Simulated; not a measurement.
# O6Ba2MoMn, r2SCAN +U: a self-consistent calculation at fixed positions

Program: an electronic-structure code (development build), plane waves with its own PAW datasets. The cell is a slab in vacuum. It was generated, and needn't be a real material.

## Input

Lengths are in Å, energies in eV and positions fractional. Keys for the starting density, mixing and convergence are left out.

```yaml
crystal:
  lattice:
    - [5.776471, 0.0, 0.0]
    - [2.90889, 5.034997, 0.0]
    - [0.0, 0.0, 13.86717]
  atoms:
    - { symbol: O, position: [0.93721, 0.475169, 0.218436] }
    - { symbol: O, position: [0.460667, 0.955786, 0.219549] }
    - { symbol: O, position: [0.295881, 0.764074, 0.04102] }
    - { symbol: O, position: [0.791744, 0.289983, 0.039334] }
    - { symbol: O, position: [0.315238, 0.300814, 0.041455] }
    - { symbol: O, position: [0.930601, 0.954096, 0.221552] }
    - { symbol: Ba, position: [0.454697, 0.466209, 0.217678] }
    - { symbol: Ba, position: [0.788603, 0.803531, 0.045361] }
    - { symbol: Mo, position: [0.791445, 0.754474, 0.297786], spin: 2.0 }
    - { symbol: Mn, position: [0.094664, 0.154603, 0.12686], spin: 4.5 }
kpoints:
  mp_grid: { grid: [4, 4, 1], shift: [0.0, 0.5, 0.0] }
magnetization:
  spin_polarized: true
scf:
  occupations: { method: fermi_dirac }
hamiltonian:
  pseudopotentials: { kind: paw }
  xc: r2scan
  hubbard:
    projectors: all-electron-ortho-atomic
    sites:
      - { species: Mn, l: d, u_eff: 6.65 }
      - { species: Mo, l: d, u_eff: 2.99 }
basis:
  ecutwfc: 500
```

## Result

- Free energy: -24206.5708 eV per cell, -2420.6571 eV per atom (its zero depends on the PAW datasets)
- Energy extrapolated to zero smearing: -24206.4806 eV per cell
- Valence electrons: 85
- k-points at the start of the run: 8
- Spin: collinear
- Total spin moment of the cell: about 5.0 μB

Electrons near each atom are the smooth valence density's integral over a sphere (radii in Å: O 0.95, Ba 1.40, Mo 1.40, Mn 1.40). The spheres may overlap, only waves up to 11 Å⁻¹ are summed, and the values aren't ionic charges. The spin moments are the program's own, from other spheres that don't overlap.

| Atom | Electrons | Spin moment, μB |
|---|---|---|
| O 1 | 5.82 | -0.03 |
| O 2 | 5.65 | -0.05 |
| O 3 | 5.37 | -0.89 |
| O 4 | 5.48 | -0.63 |
| O 5 | 5.40 | -0.80 |
| O 6 | 5.65 | -0.05 |
| Ba 7 | 7.35 | 0.02 |
| Ba 8 | 7.33 | 0.01 |
| Mo 9 | 13.06 | 1.10 |
| Mn 10 | 14.21 | 3.90 |

Long-wave Fourier components of the smooth valence density, as its integral over the cell times exp(-iG·r), in electrons:

| h k l | d, Å | Re | Im |
|---|---|---|---|
| 0 0 1 | 13.867 | 38.0 | -57.2 |
| 0 0 2 | 6.934 | -11.9 | -29.1 |
| 0 1 0 | 5.035 | 6.03 | 2.19 |
| 1 1 0 | 5.019 | -9.49 | -6.21 |
| 1 0 0 | 5.002 | 11.1 | 5.76 |
| 0 1 1 | 4.733 | 7.94 | -14.3 |
| 0 1 -1 | 4.733 | -0.32 | -5.00 |
| 1 1 1 | 4.720 | -0.60 | 2.40 |
| 1 1 -1 | 4.720 | 8.23 | -16.8 |
| 1 0 1 | 4.705 | 11.6 | -15.5 |
| 1 0 -1 | 4.705 | -1.29 | 1.91 |
| 0 0 3 | 4.622 | 2.52 | 1.18 |
| 0 1 2 | 4.074 | -15.5 | -14.5 |
| 0 1 -2 | 4.074 | 13.4 | -3.01 |

This state isn't known to be the ground state.
